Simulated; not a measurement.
# Hg8Ba2, PBEsol: a self-consistent calculation at fixed positions

Program: an electronic-structure code (development build), plane waves with its own PAW datasets. The cell is a known structure type with other elements put in, then strained and with its atoms displaced. It was generated, and needn't be a real material.

## Input

Lengths are in Å, energies in eV and positions fractional. Keys for the starting density, mixing and convergence are left out.

```yaml
crystal:
  lattice:
    - [-0.016116, 5.340605, 0.010877]
    - [6.190262, -2.688988, -0.012968]
    - [-1.643317, 2.65631, -9.32633]
  atoms:
    - { symbol: Hg, position: [0.402678, 0.230482, 0.434985] }
    - { symbol: Hg, position: [0.581647, 0.746394, 0.542611] }
    - { symbol: Hg, position: [0.099668, 0.22419, 0.98636] }
    - { symbol: Hg, position: [0.839832, 0.738365, 0.039518] }
    - { symbol: Hg, position: [0.129903, 0.91353, 0.660953] }
    - { symbol: Hg, position: [0.904705, 0.07271, 0.300106] }
    - { symbol: Hg, position: [0.547774, 0.229707, 0.098615] }
    - { symbol: Hg, position: [0.529444, 0.833712, 0.870102] }
    - { symbol: Ba, position: [0.193432, 0.665158, 0.292638] }
    - { symbol: Ba, position: [0.815331, 0.358041, 0.708597] }
kpoints:
  mp_grid: { grid: [4, 3, 2], shift: [0.5, 0.5, 0.5] }
magnetization:
  spin_polarized: false
scf:
  occupations: { method: fermi_dirac }
  lower_state_search: "off"
hamiltonian:
  pseudopotentials: { kind: paw }
  xc: pbesol
basis:
  ecutwfc: 420
```

## Result

- Free energy: -121072.8561 eV per cell, -12107.2856 eV per atom (its zero depends on the PAW datasets)
- Energy extrapolated to zero smearing: -121072.7473 eV per cell
- Valence electrons: 180
- k-points at the start of the run: 12
- Spin: not polarised

Electrons near each atom are the smooth valence density's integral over a sphere (radii in Å: Hg 1.40, Ba 1.40). The spheres may overlap, only waves up to 11 Å⁻¹ are summed, and the values aren't ionic charges.

| Atom | Electrons |
|---|---|
| Hg 1 | 18.54 |
| Hg 2 | 18.56 |
| Hg 3 | 18.55 |
| Hg 4 | 18.55 |
| Hg 5 | 18.55 |
| Hg 6 | 18.55 |
| Hg 7 | 18.55 |
| Hg 8 | 18.51 |
| Ba 9 | 7.32 |
| Ba 10 | 7.30 |

Long-wave Fourier components of the smooth valence density, as its integral over the cell times exp(-iG·r), in electrons:

| h k l | d, Å | Re | Im |
|---|---|---|---|
| 0 0 1 | 9.334 | 9.53 | -4.70 |
| 0 1 0 | 6.091 | 37.1 | 0.05 |
| 0 1 -1 | 5.555 | 27.4 | -9.15 |
| 1 -1 1 | 4.820 | -4.32 | -3.39 |
| 1 0 0 | 4.806 | -8.12 | 7.91 |
| 0 1 1 | 4.742 | -32.5 | -5.48 |
| 1 -1 0 | 4.668 | 28.1 | -0.37 |
| 0 0 2 | 4.667 | 29.2 | -5.46 |
| 1 0 1 | 4.639 | 19.7 | 9.03 |
| 0 1 -2 | 4.055 | -17.0 | -7.70 |
| 1 0 -1 | 3.982 | 4.35 | 17.9 |
| 1 -1 2 | 3.979 | -7.02 | -4.91 |
| 1 -1 -1 | 3.735 | 1.46 | 10.9 |
| 1 0 2 | 3.711 | -12.9 | -4.97 |

This state isn't known to be the ground state.
